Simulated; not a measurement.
# Mo4Pd4Te4Ga, a composed functional: a self-consistent calculation at fixed positions

Program: an electronic-structure code (development build), plane waves with its own PAW datasets. The cell is a known structure type with other elements put in, at an estimated volume. It was generated, and needn't be a real material.

## Input

Lengths are in Å, energies in eV and positions fractional. Keys for the starting density, mixing and convergence are left out.

```yaml
crystal:
  lattice:
    - [0.0, 5.041476, 5.041476]
    - [5.041476, 0.0, 5.041476]
    - [5.041476, 5.041476, 0.0]
  atoms:
    - { symbol: Mo, position: [0.4025, 0.4025, 0.4025] }
    - { symbol: Mo, position: [0.7925, 0.4025, 0.4025] }
    - { symbol: Mo, position: [0.4025, 0.4025, 0.7925] }
    - { symbol: Mo, position: [0.4025, 0.7925, 0.4025] }
    - { symbol: Pd, position: [0.6338, 0.6338, 0.6338] }
    - { symbol: Pd, position: [0.0986, 0.6338, 0.6338] }
    - { symbol: Pd, position: [0.6338, 0.6338, 0.0986] }
    - { symbol: Pd, position: [0.6338, 0.0986, 0.6338] }
    - { symbol: Te, position: [0.1372, 0.1372, 0.1372] }
    - { symbol: Te, position: [0.5884, 0.1372, 0.1372] }
    - { symbol: Te, position: [0.1372, 0.1372, 0.5884] }
    - { symbol: Te, position: [0.1372, 0.5884, 0.1372] }
    - { symbol: Ga, position: [0.0, 0.0, 0.0] }
kpoints:
  mp_grid: { grid: [3, 3, 3], shift: [0.0, 0.0, 0.0] }
magnetization:
  spin_polarized: false
scf:
  occupations: { method: fermi_dirac }
  lower_state_search: "off"
hamiltonian:
  pseudopotentials: { kind: paw }
  xc:
    exchange: { pbe: { weight: 1.0, kappa: 0.507, mu: 0.1247 } }
    correlation: lda
basis:
  ecutwfc: 420
```

## Result

- Free energy: -79081.9100 eV per cell, -6083.2238 eV per atom (its zero depends on the PAW datasets)
- Energy extrapolated to zero smearing: -79081.6619 eV per cell
- Valence electrons: 205
- k-points at the start of the run: 4
- Spin: not polarised

Electrons near each atom are the smooth valence density's integral over a sphere (radii in Å: Mo 1.40, Pd 1.40, Te 1.40, Ga 1.40). The spheres may overlap, only waves up to 11 Å⁻¹ are summed, and the values aren't ionic charges.

| Atom | Electrons |
|---|---|
| Mo 1 | 13.17 |
| Mo 2 | 13.17 |
| Mo 3 | 13.17 |
| Mo 4 | 13.17 |
| Pd 5 | 17.62 |
| Pd 6 | 17.62 |
| Pd 7 | 17.62 |
| Pd 8 | 17.62 |
| Te 9 | 14.43 |
| Te 10 | 14.43 |
| Te 11 | 14.43 |
| Te 12 | 14.43 |
| Ga 13 | 12.75 |

Long-wave Fourier components of the smooth valence density, as its integral over the cell times exp(-iG·r), in electrons:

| h k l | d, Å | Re | Im |
|---|---|---|---|
| 0 0 1 | 5.821 | -18.1 | -6.43 |
| 0 1 0 | 5.821 | -18.1 | -6.43 |
| 1 0 0 | 5.821 | -18.1 | -6.43 |
| 1 1 1 | 5.821 | -18.1 | 6.43 |
| 0 1 1 | 5.042 | 11.7 | 0.00 |
| 1 0 1 | 5.042 | 11.7 | 0.00 |
| 1 1 0 | 5.042 | 11.7 | 0.00 |
| 0 1 -1 | 3.565 | 15.6 | 0.00 |
| 1 0 -1 | 3.565 | 15.6 | 0.00 |
| 1 1 2 | 3.565 | 15.6 | 0.00 |
| 1 2 1 | 3.565 | 15.6 | 0.00 |
| 1 -1 0 | 3.565 | 15.6 | 0.00 |
| 2 1 1 | 3.565 | 15.6 | 0.00 |
| 0 1 2 | 3.040 | 18.0 | -6.39 |

This state isn't known to be the ground state.
